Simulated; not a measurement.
# O2S2La2Cu2, PBEsol with spin-orbit coupling: a self-consistent calculation at fixed positions

Program: an electronic-structure code (development build), plane waves with its own PAW datasets. The cell is strained, with displaced atoms. It was generated, and needn't be a real material.

## Input

Lengths are in Å, energies in eV and positions fractional. Keys for the starting density, mixing and convergence are left out.

```yaml
crystal:
  lattice:
    - [4.056567, -0.000847, -3.1e-05]
    - [-0.000847, 4.056365, 0.000629]
    - [-6.7e-05, 0.00134, 8.645432]
  atoms:
    - { symbol: O, position: [0.248622, 0.749983, 0.008561] }
    - { symbol: O, position: [0.734428, 0.225112, 0.006904] }
    - { symbol: S, position: [0.255097, 0.255422, 0.66202] }
    - { symbol: S, position: [0.772621, 0.788125, 0.348403] }
    - { symbol: La, position: [0.23855, 0.270739, 0.146733] }
    - { symbol: La, position: [0.749254, 0.715663, 0.861299] }
    - { symbol: Cu, position: [0.209622, 0.785902, 0.498814], spin: 1, spin_axis: [-1.0e-05, 0.00015, 1.0] }
    - { symbol: Cu, position: [0.751785, 0.248301, 0.497164], spin: 1, spin_axis: [-1.0e-05, 0.00015, 1.0] }
kpoints:
  mp_grid: { grid: [5, 5, 2], shift: [0.5, 0.5, 0.0] }
magnetization:
  noncollinear: true
  spin_orbit: true
scf:
  occupations: { method: fermi_dirac }
hamiltonian:
  pseudopotentials: { kind: paw_fr }
  xc: pbesol
basis:
  ecutwfc: 420
```

## Result

- Free energy: -28413.9097 eV per cell, -3551.7387 eV per atom (its zero depends on the PAW datasets)
- Energy extrapolated to zero smearing: -28413.9096 eV per cell
- Valence electrons: 84
- k-points at the start of the run: 50
- Spin: spinor wavefunctions, with every site's spin moment under 0.01 μB

Electrons near each atom are the smooth valence density's integral over a sphere (radii in Å: O 0.95, S 1.32, La 1.40, Cu 1.40). The spheres may overlap, only waves up to 11 Å⁻¹ are summed, and the values aren't ionic charges.

| Atom | Electrons |
|---|---|
| O 1 | 5.69 |
| O 2 | 5.69 |
| S 3 | 5.34 |
| S 4 | 5.44 |
| La 5 | 8.31 |
| La 6 | 8.25 |
| Cu 7 | 18.61 |
| Cu 8 | 18.56 |

Long-wave Fourier components of the smooth valence density, as the integral over the cell of the density times exp(-iG·r), in electrons:

| h k l | d, Å | Re | Im |
|---|---|---|---|
| 0 0 1 | 8.645 | -19.1 | -1.14 |
| 0 0 2 | 4.323 | 37.7 | 0.15 |
| 1 0 0 | 4.057 | 4.65 | 0.45 |
| 0 1 0 | 4.056 | 3.34 | -0.57 |
| 0 1 1 | 3.673 | -7.12 | -0.71 |
| 1 0 -1 | 3.672 | -2.15 | 0.38 |
| 1 0 1 | 3.672 | -7.07 | -1.35 |
| 0 1 -1 | 3.672 | -1.89 | 1.67 |
| 0 1 2 | 2.958 | -7.55 | 0.72 |
| 1 0 -2 | 2.958 | 16.0 | 0.95 |
| 1 0 2 | 2.958 | -9.48 | 1.37 |
| 0 1 -2 | 2.958 | 16.0 | 0.11 |
| 0 0 3 | 2.882 | -21.8 | -2.35 |
| 1 -1 0 | 2.869 | -23.6 | -5.86 |

This state isn't known to be the ground state.
